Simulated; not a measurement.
# Fe2Rb2S4, PBE: a self-consistent calculation at fixed positions

Program: an electronic-structure code (development build), plane waves with its own PAW datasets. The cell is strained, with displaced atoms. It was generated, and needn't be a real material.

## Input

Lengths are in Å, energies in eV and positions fractional. Keys for the starting density, mixing and convergence are left out.

```yaml
crystal:
  lattice:
    - [3.463233, 5.814008, -0.066131]
    - [3.631873, -5.918351, -0.044688]
    - [2.104309, -0.020519, -5.068787]
  atoms:
    - { symbol: Fe, position: [0.960093, 0.911272, 0.805031] }
    - { symbol: Fe, position: [0.951636, 0.982503, 0.283174] }
    - { symbol: Rb, position: [0.390388, 0.651793, 0.771742] }
    - { symbol: Rb, position: [0.66241, 0.327225, 0.228706] }
    - { symbol: S, position: [0.344739, 0.108866, 0.937629] }
    - { symbol: S, position: [0.890393, 0.685178, 0.533166] }
    - { symbol: S, position: [0.718736, 0.920593, 0.087884] }
    - { symbol: S, position: [0.100924, 0.26556, 0.393787] }
kpoints:
  mp_grid: { grid: [3, 3, 4], shift: [0.0, 0.5, 0.5] }
magnetization:
  spin_polarized: false
scf:
  occupations: { method: fermi_dirac }
  lower_state_search: "off"
hamiltonian:
  pseudopotentials: { kind: paw }
  xc: pbe
total_charge: 1
basis:
  ecutwfc: 420
```

## Result

- Free energy: -19112.5632 eV per cell, -2389.0704 eV per atom (its zero depends on the PAW datasets)
- Energy extrapolated to zero smearing: -19112.4229 eV per cell
- Valence electrons: 73
- k-points at the start of the run: 18
- Spin: not polarised

Electrons near each atom are the smooth valence density's integral over a sphere (radii in Å: Fe 1.40, Rb 1.40, S 1.32). The spheres may overlap, only waves up to 11 Å⁻¹ are summed, and the values aren't ionic charges.

| Atom | Electrons |
|---|---|
| Fe 1 | 15.63 |
| Fe 2 | 16.53 |
| Rb 3 | 7.44 |
| Rb 4 | 7.46 |
| S 5 | 5.03 |
| S 6 | 5.37 |
| S 7 | 5.59 |
| S 8 | 5.29 |

Long-wave Fourier components of the smooth valence density, as its integral over the cell times exp(-iG·r), in electrons:

| h k l | d, Å | Re | Im |
|---|---|---|---|
| 1 -1 0 | 5.864 | 29.5 | -1.38 |
| 0 1 0 | 5.761 | 24.8 | 7.50 |
| 1 0 0 | 5.624 | 22.4 | 10.2 |
| 0 0 1 | 5.035 | 3.68 | -2.99 |
| 0 1 1 | 4.691 | -8.64 | -3.05 |
| 1 0 1 | 4.630 | 3.20 | -3.77 |
| 1 -1 1 | 3.829 | 1.78 | -0.95 |
| 1 -1 -1 | 3.812 | -1.99 | -1.41 |
| 1 1 1 | 3.424 | -0.39 | 0.90 |
| 1 -2 0 | 3.394 | 27.3 | -9.23 |
| 2 -1 0 | 3.310 | 29.9 | 3.21 |
| 0 1 -1 | 3.267 | 19.4 | 4.16 |
| 1 1 0 | 3.254 | 18.8 | 13.0 |
| 1 0 -1 | 3.236 | -13.8 | 2.84 |

This state isn't known to be the ground state.
